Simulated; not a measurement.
# LuFe2O4, r2SCAN: a self-consistent calculation at fixed positions

Program: an electronic-structure code (development build), plane waves with its own PAW datasets. The cell is a slab in vacuum. It was generated, and needn't be a real material.

## Input

Lengths are in Å, energies in eV and positions fractional. Keys for the starting density, mixing and convergence are left out.

```yaml
crystal:
  lattice:
    - [3.418543, 0.0, 0.0]
    - [1.705975, 3.019765, 0.0]
    - [0.0, 0.0, 16.094541]
  atoms:
    - { symbol: Lu, position: [0.112672, 0.073896, 0.12283] }
    - { symbol: Fe, position: [0.092828, 0.069409, 0.470691] }
    - { symbol: Fe, position: [0.392011, 0.426735, 0.306597] }
    - { symbol: O, position: [0.132128, 0.082165, 0.328031] }
    - { symbol: O, position: [0.451836, 0.398371, 0.457485] }
    - { symbol: O, position: [0.75912, 0.776701, 0.066027] }
    - { symbol: O, position: [0.393983, 0.44187, 0.183134] }
kpoints:
  mp_grid: { grid: [6, 6, 1], shift: [0.5, 0.0, 0.0] }
magnetization:
  spin_polarized: false
scf:
  occupations: { method: fermi_dirac }
  lower_state_search: "off"
hamiltonian:
  pseudopotentials: { kind: paw }
  xc: r2scan
basis:
  ecutwfc: 500
```

## Result

- Free energy: -25988.2667 eV per cell, -3712.6095 eV per atom (its zero depends on the PAW datasets)
- Energy extrapolated to zero smearing: -25988.1230 eV per cell
- Valence electrons: 81
- k-points at the start of the run: 18
- Spin: not polarised

Electrons near each atom are the smooth valence density's integral over a sphere (radii in Å: Lu 1.40, Fe 1.40, O 0.95). The spheres may overlap, only waves up to 11 Å⁻¹ are summed, and the values aren't ionic charges.

| Atom | Electrons |
|---|---|
| Lu 1 | 23.21 |
| Fe 2 | 15.48 |
| Fe 3 | 15.77 |
| O 4 | 5.62 |
| O 5 | 5.62 |
| O 6 | 5.70 |
| O 7 | 5.75 |

Long-wave Fourier components of the smooth valence density, as its integral over the cell times exp(-iG·r), in electrons:

| h k l | d, Å | Re | Im |
|---|---|---|---|
| 0 0 1 | 16.095 | -3.92 | -49.4 |
| 0 0 2 | 8.047 | 5.18 | -8.88 |
| 0 0 3 | 5.365 | -16.2 | -23.6 |
| 0 0 4 | 4.024 | -8.77 | -5.29 |
| 0 0 5 | 3.219 | -34.3 | 2.16 |
| 0 1 0 | 3.020 | 12.3 | -19.6 |
| 1 0 0 | 2.976 | 9.05 | -27.3 |
| 1 1 0 | 2.974 | 18.7 | -10.9 |
| 0 1 1 | 2.968 | -8.16 | 5.99 |
| 0 1 -1 | 2.968 | 18.3 | 10.0 |
| 1 0 1 | 2.927 | -14.7 | 5.44 |
| 1 0 -1 | 2.927 | 23.9 | 7.39 |
| 1 1 1 | 2.924 | -10.8 | -16.2 |
| 1 1 -1 | 2.924 | -6.68 | 7.61 |

This state isn't known to be the ground state.
